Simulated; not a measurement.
# Br2Zr2, r2SCAN: a self-consistent calculation at fixed positions

Program: an electronic-structure code (development build), plane waves with its own PAW datasets. The cell is a crystal's, with a point defect. It was generated, and needn't be a real material.

## Input

Lengths are in Å, energies in eV and positions fractional. Keys for the starting density, mixing and convergence are left out.

```yaml
crystal:
  lattice:
    - [3.464494, -0.039648, 0.005854]
    - [-1.766583, 2.954693, -0.0038]
    - [-1.728055, 0.995423, 9.292369]
  atoms:
    - { symbol: Br, position: [0.219765, 0.776983, 0.63073] }
    - { symbol: Zr, position: [0.794977, 0.200627, 0.370897] }
    - { symbol: Br, position: [0.384569, 0.596555, 0.182542] }
    - { symbol: Zr, position: [0.634873, 0.399276, 0.822273] }
kpoints:
  mp_grid: { grid: [6, 6, 2], shift: [0.5, 0.5, 0.5] }
magnetization:
  spin_polarized: false
scf:
  occupations: { method: fermi_dirac, width: 0.0127 }
  lower_state_search: "off"
hamiltonian:
  pseudopotentials: { kind: paw }
  xc: r2scan
basis:
  ecutwfc: 500
```

## Result

- Free energy: -13977.1620 eV per cell, -3494.2905 eV per atom (its zero depends on the PAW datasets)
- Energy extrapolated to zero smearing: -13977.1608 eV per cell
- Valence electrons: 38
- k-points at the start of the run: 36
- Spin: not polarised

Electrons near each atom are the smooth valence density's integral over a sphere (radii in Å: Br 1.40, Zr 1.40). The spheres may overlap, only waves up to 11 Å⁻¹ are summed, and the values aren't ionic charges.

| Atom | Electrons |
|---|---|
| Br 1 | 6.36 |
| Zr 2 | 10.09 |
| Br 3 | 6.29 |
| Zr 4 | 9.99 |

Long-wave Fourier components of the smooth valence density, as its integral over the cell times exp(-iG·r), in electrons:

| h k l | d, Å | Re | Im |
|---|---|---|---|
| 0 0 1 | 9.296 | -4.42 | 0.74 |
| 0 0 2 | 4.648 | -9.43 | 7.25 |
| 0 0 3 | 3.099 | -1.94 | -2.62 |
| 1 -1 -1 | 2.995 | -5.13 | -4.32 |
| 1 -1 0 | 2.948 | -6.04 | -0.70 |
| 1 0 0 | 2.938 | -3.65 | 5.15 |
| 0 1 0 | 2.918 | -4.53 | -4.44 |
| 1 0 -1 | 2.888 | -4.20 | 1.34 |
| 0 1 1 | 2.871 | -5.61 | -1.80 |
| 1 -1 -2 | 2.763 | -2.25 | 3.78 |
| 1 0 1 | 2.722 | -3.00 | -3.07 |
| 0 1 -1 | 2.705 | -2.50 | 3.93 |
| 1 -1 1 | 2.655 | 13.7 | -1.07 |
| 1 0 -2 | 2.607 | 13.5 | -1.22 |

This state isn't known to be the ground state.
